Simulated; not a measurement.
# CsIO3, r2SCAN: a self-consistent calculation at fixed positions

Program: an electronic-structure code (development build), plane waves with its own PAW datasets. The cell is a known structure type with other elements put in, then strained and with its atoms displaced. It was generated, and needn't be a real material.

## Input

Lengths are in Å, energies in eV and positions fractional. Keys for the starting density, mixing and convergence are left out.

```yaml
crystal:
  lattice:
    - [4.524005, -0.000711, 0.000124]
    - [-0.000711, 4.527244, -0.001705]
    - [0.000124, -0.001705, 4.524375]
  atoms:
    - { symbol: Cs, position: [0.985339, 0.994069, 0.999035] }
    - { symbol: I, position: [0.492292, 0.492009, 0.530067] }
    - { symbol: O, position: [0.492744, 0.515693, 0.985176] }
    - { symbol: O, position: [0.009263, 0.493426, 0.520194] }
    - { symbol: O, position: [0.517399, 0.980523, 0.49406] }
kpoints:
  mp_grid: { grid: [4, 4, 4], shift: [0.5, 0.0, 0.5] }
magnetization:
  spin_polarized: false
scf:
  occupations: { method: fermi_dirac, width: 0.0163 }
  lower_state_search: "off"
hamiltonian:
  pseudopotentials: { kind: paw }
  xc: r2scan
basis:
  ecutwfc: 500
```

## Result

- Free energy: -14914.6374 eV per cell, -2982.9275 eV per atom (its zero depends on the PAW datasets)
- Energy extrapolated to zero smearing: -14914.6374 eV per cell
- Valence electrons: 44
- k-points at the start of the run: 32
- Spin: not polarised

Electrons near each atom are the smooth valence density's integral over a sphere (radii in Å: Cs 1.40, I 1.40, O 0.95). The spheres may overlap, only waves up to 11 Å⁻¹ are summed, and the values aren't ionic charges.

| Atom | Electrons |
|---|---|
| Cs 1 | 6.72 |
| I 2 | 14.75 |
| O 3 | 5.54 |
| O 4 | 5.51 |
| O 5 | 5.52 |

Long-wave Fourier components of the smooth valence density, as the integral over the cell of the density times exp(-iG·r), in electrons:

| h k l | d, Å | Re | Im |
|---|---|---|---|
| 0 1 0 | 4.527 | -12.6 | 0.53 |
| 0 0 1 | 4.524 | -12.4 | 3.39 |
| 1 0 0 | 4.524 | -12.6 | -0.10 |
| 0 1 -1 | 3.201 | 8.74 | 3.82 |
| 1 -1 0 | 3.201 | 9.07 | 2.37 |
| 1 1 0 | 3.200 | 8.88 | 1.22 |
| 1 0 1 | 3.199 | 9.01 | -1.24 |
| 0 1 1 | 3.199 | 8.90 | -2.39 |
| 1 0 -1 | 3.199 | 8.67 | 1.94 |
| 1 -1 1 | 2.614 | 5.30 | 1.05 |
| 1 1 -1 | 2.613 | 5.72 | -2.47 |
| 1 -1 -1 | 2.612 | 5.45 | -2.28 |
| 1 1 1 | 2.612 | 5.41 | 0.86 |
| 0 2 0 | 2.264 | 19.0 | 1.36 |

This state isn't known to be the ground state.
